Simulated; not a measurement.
# CoS4Re2, r2SCAN: a self-consistent calculation at fixed positions

Program: an electronic-structure code (development build), plane waves with its own PAW datasets. The cell is a known structure type with other elements put in, at an estimated volume. It was generated, and needn't be a real material.

## Input

Lengths are in Å, energies in eV and positions fractional. Keys for the starting density, mixing and convergence are left out.

```yaml
crystal:
  lattice:
    - [0.0, 3.298431, 0.0]
    - [3.718843, -1.649216, 5.19588]
    - [2.869464, 0.0, -5.19588]
  atoms:
    - { symbol: Co, position: [0.0, 0.0, 0.0] }
    - { symbol: S, position: [0.3622, 0.7244, 0.0228] }
    - { symbol: S, position: [0.6378, 0.2756, 0.9772] }
    - { symbol: S, position: [0.1045, 0.209, 0.4411] }
    - { symbol: S, position: [0.8955, 0.791, 0.5589] }
    - { symbol: Re, position: [0.2569, 0.5138, 0.3095] }
    - { symbol: Re, position: [0.7431, 0.4862, 0.6905] }
kpoints:
  mp_grid: { grid: [6, 3, 4], shift: [0.5, 0.0, 0.0] }
magnetization:
  spin_polarized: false
scf:
  occupations: { method: fermi_dirac }
  lower_state_search: "off"
hamiltonian:
  pseudopotentials: { kind: paw }
  xc: r2scan
basis:
  ecutwfc: 500
```

## Result

- Free energy: -30518.4133 eV per cell, -4359.7733 eV per atom (its zero depends on the PAW datasets)
- Energy extrapolated to zero smearing: -30518.3358 eV per cell
- Valence electrons: 71
- k-points at the start of the run: 36
- Spin: not polarised

Electrons near each atom are the smooth valence density's integral over a sphere (radii in Å: Co 1.39, S 1.32, Re 1.40). The spheres may overlap, only waves up to 11 Å⁻¹ are summed, and the values aren't ionic charges.

| Atom | Electrons |
|---|---|
| Co 1 | 16.68 |
| S 2 | 5.49 |
| S 3 | 5.49 |
| S 4 | 5.59 |
| S 5 | 5.59 |
| Re 6 | 13.76 |
| Re 7 | 13.76 |

Long-wave Fourier components of the smooth valence density, as its integral over the cell times exp(-iG·r), in electrons:

| h k l | d, Å | Re | Im |
|---|---|---|---|
| 0 1 0 | 5.767 | -8.50 | 0.00 |
| 0 0 1 | 5.357 | 6.91 | 0.00 |
| 0 1 -1 | 5.196 | 20.3 | 0.00 |
| 0 1 1 | 3.283 | 17.6 | 0.00 |
| 0 2 -1 | 3.172 | 9.93 | 0.00 |
| 1 0 0 | 3.171 | 13.0 | 0.00 |
| 1 -1 0 | 3.171 | 13.0 | 0.00 |
| 0 1 -2 | 2.966 | 20.7 | 0.00 |
| 0 2 0 | 2.884 | 19.1 | 0.00 |
| 1 -1 1 | 2.883 | 22.2 | 0.00 |
| 1 0 -1 | 2.883 | 22.2 | 0.00 |
| 0 0 2 | 2.679 | 8.51 | 0.00 |
| 0 2 -2 | 2.598 | -6.88 | 0.00 |
| 1 0 1 | 2.598 | -7.55 | 0.00 |

This state isn't known to be the ground state.
